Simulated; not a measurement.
# F6CdPd, LDA with spin-orbit coupling: a self-consistent calculation at fixed positions

Program: an electronic-structure code (development build), plane waves with its own PAW datasets. The cell is strained, with displaced atoms. It was generated, and needn't be a real material.

## Input

Lengths are in Å, energies in eV and positions fractional. Keys for the starting density, mixing and convergence are left out.

```yaml
crystal:
  lattice:
    - [5.19672, -0.003984, 0.009979]
    - [-2.60181, 4.486387, -0.004997]
    - [-2.590088, 1.496782, 4.901487]
  atoms:
    - { symbol: F, position: [0.243371, 0.097887, 0.752416] }
    - { symbol: F, position: [0.911724, 0.400593, 0.750932] }
    - { symbol: F, position: [0.586599, 0.742077, 0.751262] }
    - { symbol: F, position: [0.753853, 0.936462, 0.243539] }
    - { symbol: F, position: [0.095701, 0.577959, 0.254525] }
    - { symbol: F, position: [0.409879, 0.251219, 0.241853] }
    - { symbol: Cd, position: [0.472434, 0.493832, 0.496282] }
    - { symbol: Pd, position: [0.980779, 0.990321, 0.002421], spin: 1, spin_axis: [-0.45106, 0.26066, 0.85358] }
kpoints:
  mp_grid: { grid: [4, 4, 4], shift: [0.0, 0.0, 0.0] }
magnetization:
  noncollinear: true
  spin_orbit: true
scf:
  occupations: { method: fermi_dirac }
hamiltonian:
  pseudopotentials: { kind: paw_fr }
  xc: lda
basis:
  ecutwfc: 420
```

## Result

- Free energy: -19723.6066 eV per cell, -2465.4508 eV per atom (its zero depends on the PAW datasets)
- Energy extrapolated to zero smearing: -19723.5980 eV per cell
- Valence electrons: 80
- k-points at the start of the run: 64
- Spin: spinor wavefunctions, with every site's spin moment under 0.01 μB

Electrons near each atom are the smooth valence density's integral over a sphere (radii in Å: F 0.96, Cd 1.40, Pd 1.40). The spheres may overlap, only waves up to 11 Å⁻¹ are summed, and the values aren't ionic charges.

| Atom | Electrons |
|---|---|
| F 1 | 6.61 |
| F 2 | 6.57 |
| F 3 | 6.61 |
| F 4 | 6.58 |
| F 5 | 6.63 |
| F 6 | 6.57 |
| Cd 7 | 18.99 |
| Pd 8 | 16.96 |

Long-wave Fourier components of the smooth valence density, as its integral over the cell times exp(-iG·r), in electrons:

| h k l | d, Å | Re | Im |
|---|---|---|---|
| 0 0 1 | 4.907 | -1.42 | -0.60 |
| 1 0 0 | 4.302 | -1.67 | -1.46 |
| 1 -1 -1 | 4.299 | -1.99 | -2.15 |
| 0 1 0 | 4.290 | -2.16 | -1.68 |
| 1 -1 0 | 3.845 | 29.0 | 4.58 |
| 0 1 1 | 3.829 | 28.8 | 0.79 |
| 1 0 -1 | 3.829 | 28.5 | 4.00 |
| 1 0 1 | 2.852 | 22.3 | 3.93 |
| 0 1 -1 | 2.845 | 23.9 | 1.12 |
| 1 -1 -2 | 2.844 | 23.0 | 1.26 |
| 2 -1 -1 | 2.598 | 6.07 | 5.33 |
| 1 -2 -1 | 2.593 | 6.99 | 1.07 |
| 1 1 0 | 2.590 | 8.07 | 4.44 |
| 1 -1 1 | 2.467 | -1.19 | -0.43 |

This state isn't known to be the ground state.
